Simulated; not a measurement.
# InH4, r2SCAN: a self-consistent calculation at fixed positions

Program: an electronic-structure code (development build), plane waves with its own PAW datasets. The system is an isolated atom, molecule or cluster in a periodic box.

## Input

Lengths are in Å, energies in eV and positions fractional. Keys for the starting density, mixing and convergence are left out.

```yaml
crystal:
  lattice:
    - [9.499478, 0.0, 0.0]
    - [0.0, 9.283117, 0.0]
    - [0.0, 0.0, 9.45076]
  atoms:
    - { symbol: In, position: [0.520399606, 0.547013847, 0.524137303] }
    - { symbol: H, position: [0.631182711, 0.622586709, 0.629281475] }
    - { symbol: H, position: [0.368817289, 0.597740179, 0.564167127] }
    - { symbol: H, position: [0.531748316, 0.377413291, 0.544858802] }
    - { symbol: H, position: [0.554805583, 0.586956695, 0.370718525] }
kpoints:
  mp_grid: { grid: [1, 1, 1], shift: [0.0, 0.0, 0.0] }
magnetization:
  spin_polarized: true
scf:
  occupations: { method: fermi_dirac }
hamiltonian:
  pseudopotentials: { kind: paw }
  xc: r2scan
basis:
  ecutwfc: 500
```

## Result

- Free energy: -5670.0783 eV per cell, -1134.0157 eV per atom (its zero depends on the PAW datasets)
- Energy extrapolated to zero smearing: -5669.9848 eV per cell
- Valence electrons: 17
- k-points at the start of the run: 1
- Spin: collinear
- Total spin moment of the cell: about 1.0 μB

Electrons near each atom are the smooth valence density's integral over a sphere (radii in Å: In 1.40, H 0.66). The spheres may overlap, only waves up to 11 Å⁻¹ are summed, and the values aren't ionic charges. The spin moments are the program's own, from other spheres that don't overlap.

| Atom | Electrons | Spin moment, μB |
|---|---|---|
| In 1 | 12.21 | 0.04 |
| H 2 | 0.66 | 0.16 |
| H 3 | 0.70 | 0.11 |
| H 4 | 0.68 | 0.14 |
| H 5 | 0.73 | 0.09 |

Long-wave Fourier components of the smooth valence density, as its integral over the cell times exp(-iG·r), in electrons:

| h k l | d, Å | Re | Im |
|---|---|---|---|
| 1 0 0 | 9.499 | -15.2 | 2.07 |
| 0 0 1 | 9.451 | -15.1 | 2.47 |
| 0 1 0 | 9.283 | -14.6 | 4.59 |
| 1 0 1 | 6.700 | 13.4 | -3.65 |
| 1 0 -1 | 6.700 | 13.9 | 0.35 |
| 1 1 0 | 6.639 | 12.6 | -5.61 |
| 1 -1 0 | 6.639 | 13.6 | 2.18 |
| 0 1 1 | 6.623 | 12.4 | -5.92 |
| 0 1 -1 | 6.623 | 13.7 | -1.89 |
| 1 1 1 | 5.433 | -11.0 | 6.35 |
| 1 1 -1 | 5.433 | -12.1 | 3.18 |
| 1 -1 1 | 5.433 | -12.4 | -0.20 |
| 1 -1 -1 | 5.433 | -11.9 | -3.71 |
| 2 0 0 | 4.750 | 11.1 | -3.47 |

This state isn't known to be the ground state.
